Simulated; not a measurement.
# Ba2Bi2O6N, a composed functional: a self-consistent calculation at fixed positions

Program: an electronic-structure code (development build), plane waves with its own PAW datasets. The cell is a crystal's, with a point defect. It was generated, and needn't be a real material.

## Input

Lengths are in Å, energies in eV and positions fractional. Keys for the starting density, mixing and convergence are left out.

```yaml
crystal:
  lattice:
    - [3.271635, 1.906227, 5.086948]
    - [-3.113351, 1.746942, 5.046073]
    - [-0.058804, -3.892425, 5.151647]
  atoms:
    - { symbol: Ba, position: [0.248947, 0.27246, 0.262074] }
    - { symbol: Ba, position: [0.748231, 0.746142, 0.746302] }
    - { symbol: Bi, position: [0.989353, 0.008003, 0.02236] }
    - { symbol: Bi, position: [0.475962, 0.521884, 0.488305] }
    - { symbol: O, position: [0.786693, 0.731258, 0.242273] }
    - { symbol: O, position: [0.255495, 0.79096, 0.713754] }
    - { symbol: O, position: [0.709075, 0.260228, 0.794288] }
    - { symbol: O, position: [0.209231, 0.29931, 0.728197] }
    - { symbol: O, position: [0.725564, 0.201865, 0.303965] }
    - { symbol: O, position: [0.310598, 0.725376, 0.204917] }
    - { symbol: "N", position: [0.320207, 0.082568, 0.901201] }
kpoints:
  mp_grid: { grid: [4, 4, 4], shift: [0.5, 0.0, 0.5] }
magnetization:
  spin_polarized: false
scf:
  occupations: { method: fermi_dirac, width: 0.0247 }
  lower_state_search: "off"
hamiltonian:
  pseudopotentials: { kind: paw }
  xc:
    exchange: { pbe: { weight: 1.0, kappa: 0.894, mu: 0.2678 } }
    correlation: pbe
total_charge: -1
basis:
  ecutwfc: 420
```

## Result

- Free energy: -40767.5435 eV per cell, -3706.1403 eV per atom (its zero depends on the PAW datasets)
- Energy extrapolated to zero smearing: -40767.5404 eV per cell
- Valence electrons: 92
- k-points at the start of the run: 32
- Spin: not polarised

Electrons near each atom are the smooth valence density's integral over a sphere (radii in Å: Ba 1.40, Bi 1.40, O 0.95, N 1.02). The spheres may overlap, only waves up to 11 Å⁻¹ are summed, and the values aren't ionic charges.

| Atom | Electrons |
|---|---|
| Ba 1 | 7.38 |
| Ba 2 | 7.39 |
| Bi 3 | 12.99 |
| Bi 4 | 12.92 |
| O 5 | 5.62 |
| O 6 | 5.59 |
| O 7 | 5.56 |
| O 8 | 5.93 |
| O 9 | 5.62 |
| O 10 | 5.70 |
| N 11 | 5.21 |

Long-wave Fourier components of the smooth valence density, as its integral over the cell times exp(-iG·r), in electrons:

| h k l | d, Å | Re | Im |
|---|---|---|---|
| 0 0 1 | 5.405 | 2.39 | 0.17 |
| 1 0 0 | 5.327 | -3.82 | -4.65 |
| 0 1 0 | 5.095 | 2.43 | -0.74 |
| 1 1 1 | 5.093 | 2.84 | -6.44 |
| 0 1 1 | 4.570 | 23.7 | -0.46 |
| 1 1 0 | 4.508 | 16.4 | 0.00 |
| 1 0 1 | 4.497 | 20.2 | -0.67 |
| 1 0 -1 | 3.343 | 11.8 | 0.16 |
| 1 1 2 | 3.222 | 15.9 | -3.74 |
| 0 1 -1 | 3.201 | 15.7 | -2.54 |
| 1 -1 0 | 3.189 | 14.5 | 1.76 |
| 2 1 1 | 3.167 | 12.5 | 4.82 |
| 1 2 1 | 3.090 | 11.8 | -4.39 |
| 0 1 2 | 2.821 | 12.1 | -0.56 |

This state isn't known to be the ground state.
